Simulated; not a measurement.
# Bi4Cu4, PBE: a self-consistent calculation at fixed positions

Program: an electronic-structure code (development build), plane waves with its own PAW datasets. The cell is strained, with displaced atoms. It was generated, and needn't be a real material.

## Input

Lengths are in Å, energies in eV and positions fractional. Keys for the starting density, mixing and convergence are left out.

```yaml
crystal:
  lattice:
    - [5.13482, 0.021351, 0.111889]
    - [0.017409, 4.193447, -0.085844]
    - [0.169624, -0.159615, 7.960822]
  atoms:
    - { symbol: Bi, position: [0.258595, 0.499836, 0.1758] }
    - { symbol: Bi, position: [0.753808, 0.512571, 0.825728] }
    - { symbol: Cu, position: [0.224959, 0.007538, 0.407176] }
    - { symbol: Cu, position: [0.744353, 0.997789, 0.575157] }
    - { symbol: Bi, position: [0.258209, 0.019186, 0.748105] }
    - { symbol: Bi, position: [0.759408, 0.014357, 0.24624] }
    - { symbol: Cu, position: [0.00539, 0.488756, 0.518825] }
    - { symbol: Cu, position: [0.529222, 0.441005, 0.509717] }
kpoints:
  mp_grid: { grid: [4, 4, 3], shift: [0.0, 0.0, 0.0] }
magnetization:
  spin_polarized: false
scf:
  occupations: { method: fermi_dirac }
  lower_state_search: "off"
hamiltonian:
  pseudopotentials: { kind: paw }
  xc: pbe
basis:
  ecutwfc: 420
```

## Result

- Free energy: -76085.9168 eV per cell, -9510.7396 eV per atom (its zero depends on the PAW datasets)
- Energy extrapolated to zero smearing: -76085.8599 eV per cell
- Valence electrons: 136
- k-points at the start of the run: 26
- Spin: not polarised

Electrons near each atom are the smooth valence density's integral over a sphere (radii in Å: Bi 1.40, Cu 1.40). The spheres may overlap, only waves up to 11 Å⁻¹ are summed, and the values aren't ionic charges.

| Atom | Electrons |
|---|---|
| Bi 1 | 12.83 |
| Bi 2 | 12.82 |
| Cu 3 | 18.69 |
| Cu 4 | 18.84 |
| Bi 5 | 12.82 |
| Bi 6 | 12.83 |
| Cu 7 | 18.70 |
| Cu 8 | 18.69 |

Long-wave Fourier components of the smooth valence density, as the integral over the cell of the density times exp(-iG·r), in electrons:

| h k l | d, Å | Re | Im |
|---|---|---|---|
| 0 0 1 | 7.950 | -55.2 | 1.45 |
| 1 0 0 | 5.131 | 2.11 | 2.77 |
| 1 0 1 | 4.399 | -16.4 | -4.27 |
| 1 0 -1 | 4.229 | 12.3 | -1.90 |
| 0 1 0 | 4.191 | 1.04 | -9.06 |
| 0 0 2 | 3.975 | 15.6 | -4.60 |
| 0 1 -1 | 3.771 | -5.13 | 11.9 |
| 0 1 1 | 3.646 | -5.78 | 3.35 |
| 1 1 0 | 3.261 | 0.04 | 2.39 |
| 1 -1 0 | 3.231 | 1.82 | -6.03 |
| 1 0 2 | 3.211 | 13.2 | 6.75 |
| 1 0 -2 | 3.079 | -12.0 | 3.89 |
| 1 -1 1 | 3.056 | 16.3 | 3.40 |
| 1 1 -1 | 3.022 | -15.7 | 2.86 |

This state isn't known to be the ground state.
